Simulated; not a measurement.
# Er2Ge2Li2, PBE: a self-consistent calculation at fixed positions

Program: an electronic-structure code (development build), plane waves with its own PAW datasets. The cell is a known structure type with other elements put in, at an estimated volume. It was generated, and needn't be a real material.

## Input

Lengths are in Å, energies in eV and positions fractional. Keys for the starting density, mixing and convergence are left out.

```yaml
crystal:
  lattice:
    - [3.956038, 0.0, 0.0]
    - [0.0, 3.956038, 0.0]
    - [0.0, 0.0, 7.437469]
  atoms:
    - { symbol: Er, position: [0.25, 0.25, 0.657] }
    - { symbol: Er, position: [0.75, 0.75, 0.343] }
    - { symbol: Ge, position: [0.25, 0.25, 0.254] }
    - { symbol: Ge, position: [0.75, 0.75, 0.746] }
    - { symbol: Li, position: [0.75, 0.25, 0.0] }
    - { symbol: Li, position: [0.25, 0.75, 0.0] }
kpoints:
  mp_grid: { grid: [5, 5, 3], shift: [0.0, 0.0, 0.5] }
magnetization:
  spin_polarized: false
scf:
  occupations: { method: fermi_dirac }
  lower_state_search: "off"
hamiltonian:
  pseudopotentials: { kind: paw }
  xc: pbe
basis:
  ecutwfc: 420
```

## Result

- Free energy: -33174.7393 eV per cell, -5529.1232 eV per atom (its zero depends on the PAW datasets)
- Energy extrapolated to zero smearing: -33174.1866 eV per cell
- Valence electrons: 78
- k-points at the start of the run: 12
- Spin: not polarised

Electrons near each atom are the smooth valence density's integral over a sphere (radii in Å: Er 1.40, Ge 1.40, Li 1.40). The spheres may overlap, only waves up to 11 Å⁻¹ are summed, and the values aren't ionic charges.

| Atom | Electrons |
|---|---|
| Er 1 | 20.00 |
| Er 2 | 20.00 |
| Ge 3 | 13.07 |
| Ge 4 | 13.07 |
| Li 5 | 2.85 |
| Li 6 | 2.85 |

Long-wave Fourier components of the smooth valence density, as its integral over the cell times exp(-iG·r), in electrons:

| h k l | d, Å | Re | Im |
|---|---|---|---|
| 0 0 1 | 7.438 | -17.6 | 0.00 |
| 0 0 2 | 3.719 | -30.5 | 0.00 |
| 0 1 1 | 3.493 | 5.33 | 0.00 |
| 0 1 -1 | 3.493 | -5.33 | 0.00 |
| 1 0 1 | 3.493 | 5.33 | 0.00 |
| 1 0 -1 | 3.493 | -5.33 | 0.00 |
| 1 1 0 | 2.797 | -42.6 | 0.00 |
| 1 -1 0 | 2.797 | 42.6 | 0.00 |
| 0 1 2 | 2.710 | -24.1 | 0.00 |
| 0 1 -2 | 2.710 | 24.1 | 0.00 |
| 1 0 2 | 2.710 | -24.1 | 0.00 |
| 1 0 -2 | 2.710 | 24.1 | 0.00 |
| 1 1 1 | 2.618 | 18.6 | 0.00 |
| 1 1 -1 | 2.618 | 18.6 | 0.00 |

This state isn't known to be the ground state.
